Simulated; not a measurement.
# Pd5Ce, HSE06: a self-consistent calculation at fixed positions

Program: an electronic-structure code (development build), plane waves with its own PAW datasets. The cell is a known structure type with other elements put in, then strained and with its atoms displaced. It was generated, and needn't be a real material.

## Input

Lengths are in Å, energies in eV and positions fractional. Keys for the starting density, mixing and convergence are left out.

```yaml
crystal:
  lattice:
    - [5.249751, -0.021291, 0.000672]
    - [-2.643314, 4.499639, 0.023555]
    - [0.000548, 0.022516, 4.330689]
  atoms:
    - { symbol: Pd, position: [0.510403, 0.007662, 0.483635] }
    - { symbol: Pd, position: [0.476291, 0.568231, 0.474005] }
    - { symbol: Pd, position: [0.992141, 0.445901, 0.581899] }
    - { symbol: Ce, position: [0.016879, 0.062514, 0.025417] }
    - { symbol: Pd, position: [0.295025, 0.64157, 0.984916] }
    - { symbol: Pd, position: [0.664211, 0.323035, 0.025208] }
kpoints:
  mp_grid: { grid: [2, 2, 3], shift: [0, 0, 0] }
magnetization:
  spin_polarized: false
scf:
  occupations: { method: fermi_dirac }
hamiltonian:
  pseudopotentials: { kind: paw }
  xc: hse06
basis:
  ecutwfc: 420
```

## Result

The hybrid ran on the mesh above. Its free energy and density were then corrected to a 4×4×4 mesh, by adding the change that a PBE run showed between the two meshes.

- Free energy: -41454.3609 eV per cell, -6909.0601 eV per atom (its zero depends on the PAW datasets)
- Valence electrons: 102
- k-points at the start of the run: 8
- Spin: not polarised

Electrons near each atom are the smooth valence density's integral over a sphere (radii in Å: Pd 1.40, Ce 1.40). The spheres may overlap, only waves up to 11 Å⁻¹ are summed, and the values aren't ionic charges.

| Atom | Electrons |
|---|---|
| Pd 1 | 17.85 |
| Pd 2 | 17.92 |
| Pd 3 | 18.00 |
| Ce 4 | 9.27 |
| Pd 5 | 17.91 |
| Pd 6 | 17.62 |

Long-wave Fourier components of the smooth valence density, as its integral over the cell times exp(-iG·r), in electrons:

| h k l | d, Å | Re | Im |
|---|---|---|---|
| 1 -1 0 | 4.548 | -25.8 | 14.4 |
| 1 0 0 | 4.516 | -18.9 | -2.78 |
| 0 1 0 | 4.489 | -21.6 | -4.19 |
| 0 0 1 | 4.330 | -5.46 | 1.21 |
| 1 -1 -1 | 3.144 | 6.27 | -2.06 |
| 1 0 1 | 3.134 | 10.6 | 7.69 |
| 0 1 1 | 3.133 | 0.09 | -9.72 |
| 1 -1 1 | 3.128 | 0.34 | -14.9 |
| 1 0 -1 | 3.117 | 6.31 | -10.3 |
| 0 1 -1 | 3.100 | 0.29 | 1.55 |
| 2 -1 0 | 2.625 | 15.9 | -1.69 |
| 1 -2 0 | 2.609 | 15.4 | -15.0 |
| 1 1 0 | 2.591 | 12.6 | -2.33 |
| 2 -2 0 | 2.274 | 14.8 | 3.98 |

This state isn't known to be the ground state.
